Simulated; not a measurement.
# GeS4SrLi2, r2SCAN: a self-consistent calculation at fixed positions

Program: an electronic-structure code (development build), plane waves with its own PAW datasets. The cell is strained, with displaced atoms. It was generated, and needn't be a real material.

## Input

Lengths are in Å, energies in eV and positions fractional. Keys for the starting density, mixing and convergence are left out.

```yaml
crystal:
  lattice:
    - [-3.266872, 3.291262, 3.889197]
    - [3.31457, -3.241509, 3.887463]
    - [3.193736, 3.168373, -3.847205]
  atoms:
    - { symbol: Ge, position: [0.500867, 0.505785, 0.011676] }
    - { symbol: S, position: [0.133014, 0.511832, 0.991672] }
    - { symbol: S, position: [0.479397, 0.474656, 0.60871] }
    - { symbol: S, position: [0.523572, 0.129078, 0.00149] }
    - { symbol: S, position: [0.863372, 0.852828, 0.391822] }
    - { symbol: Sr, position: [0.977157, 0.992775, 0.984835] }
    - { symbol: Li, position: [0.751787, 0.256681, 0.507206] }
    - { symbol: Li, position: [0.248106, 0.746607, 0.505281] }
kpoints:
  mp_grid: { grid: [4, 4, 4], shift: [0.5, 0.5, 0.0] }
magnetization:
  spin_polarized: false
scf:
  occupations: { method: fermi_dirac, width: 0.0136 }
  lower_state_search: "off"
hamiltonian:
  pseudopotentials: { kind: paw }
  xc: r2scan
basis:
  ecutwfc: 500
```

## Result

- Free energy: -11902.8525 eV per cell, -1487.8566 eV per atom (its zero depends on the PAW datasets)
- Energy extrapolated to zero smearing: -11902.8525 eV per cell
- Valence electrons: 54
- k-points at the start of the run: 32
- Spin: not polarised

Electrons near each atom are the smooth valence density's integral over a sphere (radii in Å: Ge 1.40, S 1.32, Sr 1.40, Li 1.40). The spheres may overlap, only waves up to 11 Å⁻¹ are summed, and the values aren't ionic charges.

| Atom | Electrons |
|---|---|
| Ge 1 | 13.39 |
| S 2 | 5.46 |
| S 3 | 5.42 |
| S 4 | 5.41 |
| S 5 | 5.47 |
| Sr 6 | 7.99 |
| Li 7 | 2.92 |
| Li 8 | 2.88 |

Long-wave Fourier components of the smooth valence density, as its integral over the cell times exp(-iG·r), in electrons:

| h k l | d, Å | Re | Im |
|---|---|---|---|
| 0 1 0 | 5.021 | -8.02 | 0.69 |
| 1 0 0 | 5.000 | -7.73 | 1.24 |
| 1 0 -1 | 4.960 | -7.69 | -0.85 |
| 0 1 -1 | 4.936 | -7.28 | -1.18 |
| 1 -1 0 | 4.636 | 15.8 | 0.87 |
| 0 0 1 | 4.532 | 15.5 | 0.19 |
| 1 1 -1 | 3.888 | 4.29 | 0.45 |
| 1 -1 -1 | 3.253 | 9.68 | 1.76 |
| 1 -1 1 | 3.229 | 9.24 | 0.82 |
| 2 0 -1 | 2.980 | 16.9 | -6.29 |
| 0 2 -1 | 2.978 | 17.9 | -7.87 |
| 1 1 0 | 2.978 | 16.5 | 8.10 |
| 1 1 -2 | 2.925 | 16.8 | 9.15 |
| 1 -2 0 | 2.749 | -4.20 | -5.66 |

This state isn't known to be the ground state.
